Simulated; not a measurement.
# Tb3In3Rh3, PBE: a self-consistent calculation at fixed positions

Program: an electronic-structure code (development build), plane waves with its own PAW datasets. The cell matches entry 1534765 of the Crystallography Open Database, at 1.049 times its volume per atom.

## Input

Lengths are in Å, energies in eV and positions fractional. Keys for the starting density, mixing and convergence are left out.

```yaml
crystal:
  lattice:
    - [7.59985251, 0.0, 0.0]
    - [-3.79992626, 6.58166532, 0.0]
    - [0.0, 0.0, 3.96655404]
  atoms:
    - { symbol: Tb, position: [0.59278, 0.0, 0.5] }
    - { symbol: Tb, position: [0.40722, 0.40722, 0.5] }
    - { symbol: Tb, position: [0.0, 0.59278, 0.5] }
    - { symbol: In, position: [0.2555, 0.0, 0.0] }
    - { symbol: In, position: [0.7445, 0.7445, 0.0] }
    - { symbol: In, position: [0.0, 0.2555, 0.0] }
    - { symbol: Rh, position: [0.0, 0.0, 0.5] }
    - { symbol: Rh, position: [0.3333, 0.6667, 0.0] }
    - { symbol: Rh, position: [0.6667, 0.3333, 0.0] }
kpoints:
  mp_grid: { grid: [3, 3, 5], shift: [0.0, 0.0, 0.5] }
magnetization:
  spin_polarized: true
scf:
  occupations: { method: fermi_dirac, width: 0.0742 }
hamiltonian:
  pseudopotentials: { kind: paw }
  xc: pbe
basis:
  ecutwfc: 420
```

## Result

- Free energy: -65839.8886 eV per cell, -7315.5432 eV per atom (its zero depends on the PAW datasets)
- Energy extrapolated to zero smearing: -65839.7281 eV per cell
- Valence electrons: 147
- k-points at the start of the run: 23 (the crystal's symmetry wasn't imposed)
- Spin: collinear
- Total spin moment of the cell: about 6.0 μB

Electrons near each atom are the smooth valence density's integral over a sphere (radii in Å: Tb 1.40, In 1.40, Rh 1.40). The spheres may overlap, only waves up to 11 Å⁻¹ are summed, and the values aren't ionic charges. The spin moments are the program's own, from other spheres that don't overlap.

| Atom | Electrons | Spin moment, μB |
|---|---|---|
| Tb 1 | 16.73 | 5.87 |
| Tb 2 | 16.73 | 5.87 |
| Tb 3 | 16.73 | -5.88 |
| In 4 | 11.58 | 0.00 |
| In 5 | 11.58 | 0.00 |
| In 6 | 11.58 | 0.00 |
| Rh 7 | 16.30 | 0.00 |
| Rh 8 | 16.23 | 0.01 |
| Rh 9 | 16.23 | 0.01 |

Long-wave Fourier components of the smooth valence density, as its integral over the cell times exp(-iG·r), in electrons:

| h k l | d, Å | Re | Im |
|---|---|---|---|
| 1 -1 0 | 6.582 | -0.59 | 0.00 |
| 1 0 0 | 6.582 | -0.58 | 0.00 |
| 0 1 0 | 6.582 | -0.58 | 0.00 |
| 0 0 1 | 3.967 | -0.55 | 0.00 |
| 2 -1 0 | 3.800 | 11.2 | -8.54 |
| 1 -2 0 | 3.800 | 11.2 | 8.54 |
| 1 1 0 | 3.800 | 11.2 | 8.54 |
| 1 -1 1 | 3.397 | -7.51 | 0.00 |
| 1 -1 -1 | 3.397 | -7.51 | 0.00 |
| 1 0 1 | 3.397 | -7.49 | 0.00 |
| 1 0 -1 | 3.397 | -7.49 | 0.00 |
| 0 1 1 | 3.397 | -7.49 | 0.00 |
| 0 1 -1 | 3.397 | -7.49 | 0.00 |
| 2 -2 0 | 3.291 | 13.9 | 0.00 |

This state isn't known to be the ground state. An open f shell has many self-consistent states, and a run often ends in a higher one.
